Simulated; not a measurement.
# Cu2V4O8, a composed functional +U: a self-consistent calculation at fixed positions

Program: an electronic-structure code (development build), plane waves with its own PAW datasets. The cell is a known structure type with other elements put in, at an estimated volume. It was generated, and needn't be a real material.

## Input

Lengths are in Å, energies in eV and positions fractional. Keys for the starting density, mixing and convergence are left out.

```yaml
crystal:
  lattice:
    - [0.0, 4.11099321, 4.11099321]
    - [4.11099321, 0.0, 4.11099321]
    - [4.11099321, 4.11099321, 0.0]
  atoms:
    - { symbol: Cu, position: [0.0, 0.0, 0.0] }
    - { symbol: Cu, position: [0.25, 0.25, 0.25] }
    - { symbol: V, position: [0.625, 0.625, 0.625] }
    - { symbol: V, position: [0.125, 0.625, 0.625] }
    - { symbol: V, position: [0.625, 0.625, 0.125] }
    - { symbol: V, position: [0.625, 0.125, 0.625] }
    - { symbol: O, position: [0.389, 0.389, 0.389] }
    - { symbol: O, position: [0.417, 0.861, 0.861] }
    - { symbol: O, position: [0.389, 0.389, 0.833] }
    - { symbol: O, position: [0.861, 0.417, 0.861] }
    - { symbol: O, position: [0.833, 0.389, 0.389] }
    - { symbol: O, position: [0.861, 0.861, 0.861] }
    - { symbol: O, position: [0.389, 0.833, 0.389] }
    - { symbol: O, position: [0.861, 0.861, 0.417] }
kpoints:
  mp_grid: { grid: [4, 4, 4], shift: [0.0, 0.0, 0.0] }
magnetization:
  spin_polarized: false
scf:
  occupations: { method: methfessel_paxton, width: 0.0106 }
  lower_state_search: "off"
hamiltonian:
  pseudopotentials: { kind: paw }
  xc: { exchange: { b88: 0.2, pbe: 0.8 }, correlation: lda }
  hubbard:
    projectors: all-electron-ortho-atomic
    sites:
      - { species: Cu, l: d, u: 6.39, j: 0.98 }
      - { species: V, l: d, u: 7.3, j: 0.97 }
basis:
  ecutwfc: 420
```

## Result

- Free energy: -29649.2367 eV per cell, -2117.8026 eV per atom (its zero depends on the PAW datasets)
- Energy extrapolated to zero smearing: -29649.2364 eV per cell
- Valence electrons: 138
- k-points at the start of the run: 8
- Spin: not polarised

Electrons near each atom are the smooth valence density's integral over a sphere (radii in Å: Cu 1.40, V 1.40, O 0.95). The spheres may overlap, only waves up to 11 Å⁻¹ are summed, and the values aren't ionic charges.

| Atom | Electrons |
|---|---|
| Cu 1 | 18.97 |
| Cu 2 | 18.97 |
| V 3 | 13.31 |
| V 4 | 13.31 |
| V 5 | 13.31 |
| V 6 | 13.31 |
| O 7 | 5.87 |
| O 8 | 5.87 |
| O 9 | 5.87 |
| O 10 | 5.87 |
| O 11 | 5.87 |
| O 12 | 5.87 |
| O 13 | 5.87 |
| O 14 | 5.87 |

Eigenvalues of the Hubbard occupation matrices (for one spin):

- Cu 1 3d: 0.97 0.97 0.97 0.99 0.99
- Cu 2 3d: 0.97 0.97 0.97 0.99 0.99
- V 3 3d: 0.14 0.28 0.28 0.47 0.47
- V 4 3d: 0.14 0.28 0.28 0.47 0.47
- V 5 3d: 0.14 0.28 0.28 0.47 0.47
- V 6 3d: 0.14 0.28 0.28 0.47 0.47

Long-wave Fourier components of the smooth valence density, as its integral over the cell times exp(-iG·r), in electrons:

| h k l | d, Å | Re | Im |
|---|---|---|---|
| 0 0 1 | 4.747 | -1.83 | 1.83 |
| 0 1 0 | 4.747 | -1.83 | 1.83 |
| 1 0 0 | 4.747 | -1.83 | 1.83 |
| 1 1 1 | 4.747 | -1.83 | -1.83 |
| 1 2 1 | 2.907 | 29.8 | 0.00 |
| 2 1 1 | 2.907 | 29.8 | 0.00 |
| 0 1 -1 | 2.907 | 29.8 | 0.00 |
| 1 0 -1 | 2.907 | 29.8 | 0.00 |
| 1 1 2 | 2.907 | 29.8 | 0.00 |
| 1 -1 0 | 2.907 | 29.8 | 0.00 |
| 0 1 2 | 2.479 | 22.4 | 22.4 |
| 0 2 1 | 2.479 | 22.4 | 22.4 |
| 1 0 2 | 2.479 | 22.4 | 22.4 |
| 1 1 -1 | 2.479 | 22.4 | -22.4 |

A later search on this cell and these settings reached a lower state, so the state above isn't the ground state.
